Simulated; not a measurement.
# Hg3Sr3O6, r2SCAN: a self-consistent calculation at fixed positions

Program: an electronic-structure code (development build), plane waves with its own PAW datasets. The cell matches entry 2002576 of the Crystallography Open Database, at 1.049 times its volume per atom. It carries a charge of -2 e.

## Input

Lengths are in Å, energies in eV and positions fractional. Keys for the starting density, mixing and convergence are left out.

```yaml
crystal:
  lattice:
    - [3.894646, 0.0, 0.0]
    - [-1.947323, 3.372867, 0.0]
    - [0.0, 0.0, 19.295404]
  atoms:
    - { symbol: Hg, position: [0.375, 0.0, 0.6667] }
    - { symbol: Hg, position: [0.0, 0.375, 0.33337] }
    - { symbol: Hg, position: [0.625, 0.625, 3.0e-05] }
    - { symbol: Sr, position: [0.371, 0.0, 0.1667] }
    - { symbol: Sr, position: [0.0, 0.371, 0.83337] }
    - { symbol: Sr, position: [0.629, 0.629, 0.50003] }
    - { symbol: O, position: [0.631, 0.628, 0.103] }
    - { symbol: O, position: [0.372, 0.003, 0.76967] }
    - { symbol: O, position: [0.997, 0.369, 0.43633] }
    - { symbol: O, position: [0.628, 0.631, 0.897] }
    - { symbol: O, position: [0.003, 0.372, 0.23033] }
    - { symbol: O, position: [0.369, 0.997, 0.56367] }
kpoints:
  mp_grid: { grid: [5, 5, 1], shift: [0.0, 0.0, 0.0] }
magnetization:
  spin_polarized: false
scf:
  occupations: { method: fermi_dirac }
  lower_state_search: "off"
hamiltonian:
  pseudopotentials: { kind: paw }
  xc: r2scan
total_charge: -2
basis:
  ecutwfc: 500
```

## Result

- Free energy: -55548.3140 eV per cell, -4629.0262 eV per atom (its zero depends on the PAW datasets)
- Energy extrapolated to zero smearing: -55548.1860 eV per cell
- Valence electrons: 128
- k-points at the start of the run: 5
- Spin: not polarised

Electrons near each atom are the smooth valence density's integral over a sphere (radii in Å: Hg 1.40, Sr 1.40, O 0.95). The spheres may overlap, only waves up to 11 Å⁻¹ are summed, and the values aren't ionic charges.

| Atom | Electrons |
|---|---|
| Hg 1 | 18.88 |
| Hg 2 | 18.88 |
| Hg 3 | 18.88 |
| Sr 4 | 8.14 |
| Sr 5 | 8.14 |
| Sr 6 | 8.14 |
| O 7 | 5.70 |
| O 8 | 5.70 |
| O 9 | 5.70 |
| O 10 | 5.70 |
| O 11 | 5.70 |
| O 12 | 5.70 |

Long-wave Fourier components of the smooth valence density, as the integral over the cell of the density times exp(-iG·r), in electrons:

| h k l | d, Å | Re | Im |
|---|---|---|---|
| 0 0 3 | 6.432 | 16.6 | -0.02 |
| 0 1 0 | 3.373 | -11.3 | 0.00 |
| 1 0 0 | 3.373 | -11.3 | 0.00 |
| 1 -1 0 | 3.373 | -11.3 | 0.00 |
| 0 1 1 | 3.322 | -23.4 | 40.6 |
| 0 1 -1 | 3.322 | -3.85 | -6.68 |
| 1 0 1 | 3.322 | -3.86 | -6.68 |
| 1 0 -1 | 3.322 | -23.4 | 40.6 |
| 1 -1 1 | 3.322 | 46.9 | 0.00 |
| 1 -1 -1 | 3.322 | 7.71 | 0.00 |
| 0 0 6 | 3.216 | 33.9 | -0.07 |
| 0 1 2 | 3.184 | -4.66 | -8.06 |
| 0 1 -2 | 3.184 | -30.3 | 52.4 |
| 1 0 2 | 3.184 | -30.2 | 52.4 |

This state isn't known to be the ground state.
